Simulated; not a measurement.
# Fe2O6La2, r2SCAN: a self-consistent calculation at fixed positions

Program: an electronic-structure code (development build), plane waves with its own PAW datasets. The cell is a known structure type with other elements put in, at an estimated volume. It was generated, and needn't be a real material.

## Input

Lengths are in Å, energies in eV and positions fractional. Keys for the starting density, mixing and convergence are left out.

```yaml
crystal:
  lattice:
    - [3.92938749, 0.0, 0.0]
    - [0.0, 3.92938749, 0.0]
    - [0.0, 0.0, 7.85877497]
  atoms:
    - { symbol: Fe, position: [0.0, 0.0, 0.0], spin: 5.0 }
    - { symbol: Fe, position: [0.0, 0.0, 0.5], spin: -5.0 }
    - { symbol: O, position: [0.5, 0.0, 0.0] }
    - { symbol: O, position: [0.5, 0.0, 0.5] }
    - { symbol: O, position: [0.0, 0.5, 0.0] }
    - { symbol: O, position: [0.0, 0.5, 0.5] }
    - { symbol: O, position: [0.0, 0.0, 0.25] }
    - { symbol: O, position: [0.0, 0.0, 0.75] }
    - { symbol: La, position: [0.5, 0.5, 0.25] }
    - { symbol: La, position: [0.5, 0.5, 0.75] }
kpoints:
  mp_grid: { grid: [5, 5, 3], shift: [0.0, 0.0, 0.5] }
magnetization:
  spin_polarized: true
scf:
  occupations: { method: fermi_dirac, width: 0.0319 }
hamiltonian:
  pseudopotentials: { kind: paw }
  xc: r2scan
basis:
  ecutwfc: 500
```

## Result

- Free energy: -24923.8210 eV per cell, -2492.3821 eV per atom (its zero depends on the PAW datasets)
- Energy extrapolated to zero smearing: -24923.8180 eV per cell
- Valence electrons: 90
- k-points at the start of the run: 12
- Spin: collinear
- Total spin moment of the cell: about 0.0 μB

Electrons near each atom are the smooth valence density's integral over a sphere (radii in Å: Fe 1.40, O 0.95, La 1.40). The spheres may overlap, only waves up to 11 Å⁻¹ are summed, and the values aren't ionic charges. The spin moments are the program's own, from other spheres that don't overlap.

| Atom | Electrons | Spin moment, μB |
|---|---|---|
| Fe 1 | 16.31 | 3.68 |
| Fe 2 | 16.31 | -3.68 |
| O 3 | 5.74 | 0.16 |
| O 4 | 5.74 | -0.16 |
| O 5 | 5.74 | 0.16 |
| O 6 | 5.74 | -0.16 |
| O 7 | 5.75 | 0.00 |
| O 8 | 5.75 | 0.00 |
| La 9 | 8.03 | 0.00 |
| La 10 | 8.03 | 0.00 |

Long-wave Fourier components of the smooth valence density, as the integral over the cell of the density times exp(-iG·r), in electrons:

| h k l | d, Å | Re | Im |
|---|---|---|---|
| 0 1 0 | 3.929 | 24.3 | 0.00 |
| 1 0 0 | 3.929 | 24.3 | 0.00 |
| 0 0 2 | 3.929 | 24.3 | 0.00 |
| 1 1 0 | 2.779 | 19.7 | 0.00 |
| 1 -1 0 | 2.779 | 19.7 | 0.00 |
| 0 1 2 | 2.779 | 19.7 | 0.00 |
| 0 1 -2 | 2.779 | 19.7 | 0.00 |
| 1 0 2 | 2.779 | 19.7 | 0.00 |
| 1 0 -2 | 2.779 | 19.7 | 0.00 |
| 1 1 2 | 2.269 | -7.15 | 0.00 |
| 1 1 -2 | 2.269 | -7.15 | 0.00 |
| 1 -1 2 | 2.269 | -7.15 | 0.00 |
| 1 -1 -2 | 2.269 | -7.15 | 0.00 |
| 0 2 0 | 1.965 | 36.8 | 0.00 |

This state isn't known to be the ground state.
